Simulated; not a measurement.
# Pu2O2I2, PBE with spin-orbit coupling: a self-consistent calculation at fixed positions

Program: an electronic-structure code (development build), plane waves with its own PAW datasets. The cell matches entry 9009180 of the Crystallography Open Database, at 1.046 times its volume per atom.

## Input

Lengths are in Å, energies in eV and positions fractional. Keys for the starting density, mixing and convergence are left out.

```yaml
crystal:
  lattice:
    - [4.103416, 0.0, 0.0]
    - [0.0, 4.103416, 0.0]
    - [0.0, 0.0, 9.308317]
  atoms:
    - { symbol: Pu, position: [0.0, 0.5, 0.13] }
    - { symbol: Pu, position: [0.5, 0.0, 0.87] }
    - { symbol: O, position: [0.0, 0.0, 0.0] }
    - { symbol: O, position: [0.5, 0.5, 0.0] }
    - { symbol: I, position: [0.0, 0.5, 0.67] }
    - { symbol: I, position: [0.5, 0.0, 0.33] }
kpoints:
  mp_grid: { grid: [5, 5, 2], shift: [0.5, 0.5, 0.0] }
magnetization:
  noncollinear: true
  spin_orbit: true
scf:
  occupations: { method: gaussian, width: 0.0463 }
hamiltonian:
  pseudopotentials: { kind: paw_fr }
  xc: pbe
basis:
  ecutwfc: 420
```

## Result

- Free energy: -46512.5705 eV per cell, -7752.0951 eV per atom (its zero depends on the PAW datasets)
- Energy extrapolated to zero smearing: -46512.5497 eV per cell
- Valence electrons: 78
- k-points at the start of the run: 12
- Spin: spinor wavefunctions, with every site's spin moment under 0.01 μB

Electrons near each atom are the smooth valence density's integral over a sphere (radii in Å: Pu 1.40, O 0.95, I 1.40). The spheres may overlap, only waves up to 11 Å⁻¹ are summed, and the values aren't ionic charges.

| Atom | Electrons |
|---|---|
| Pu 1 | 13.17 |
| Pu 2 | 13.17 |
| O 3 | 5.68 |
| O 4 | 5.68 |
| I 5 | 15.12 |
| I 6 | 15.12 |

Long-wave Fourier components of the smooth valence density, as the integral over the cell of the density times exp(-iG·r), in electrons:

| h k l | d, Å | Re | Im |
|---|---|---|---|
| 0 0 1 | 9.308 | 16.1 | 0.00 |
| 0 0 2 | 4.654 | -4.97 | 0.00 |
| 0 1 1 | 3.755 | 0.00 | -7.25 |
| 0 1 -1 | 3.755 | 0.00 | 7.25 |
| 1 0 1 | 3.755 | 0.00 | 7.25 |
| 1 0 -1 | 3.755 | 0.00 | -7.25 |
| 0 0 3 | 3.103 | 17.9 | 0.00 |
| 0 1 2 | 3.078 | 0.00 | 32.9 |
| 0 1 -2 | 3.078 | 0.00 | -32.9 |
| 1 0 2 | 3.078 | 0.00 | -32.9 |
| 1 0 -2 | 3.078 | 0.00 | 32.9 |
| 1 1 0 | 2.902 | -25.0 | 0.00 |
| 1 -1 0 | 2.902 | -25.0 | 0.00 |
| 1 1 1 | 2.770 | 8.41 | 0.00 |

A later search on this cell and these settings reached a state 423 meV per atom lower, so the state above isn't the ground state. An open f shell has many self-consistent states, and a run often ends in a higher one.
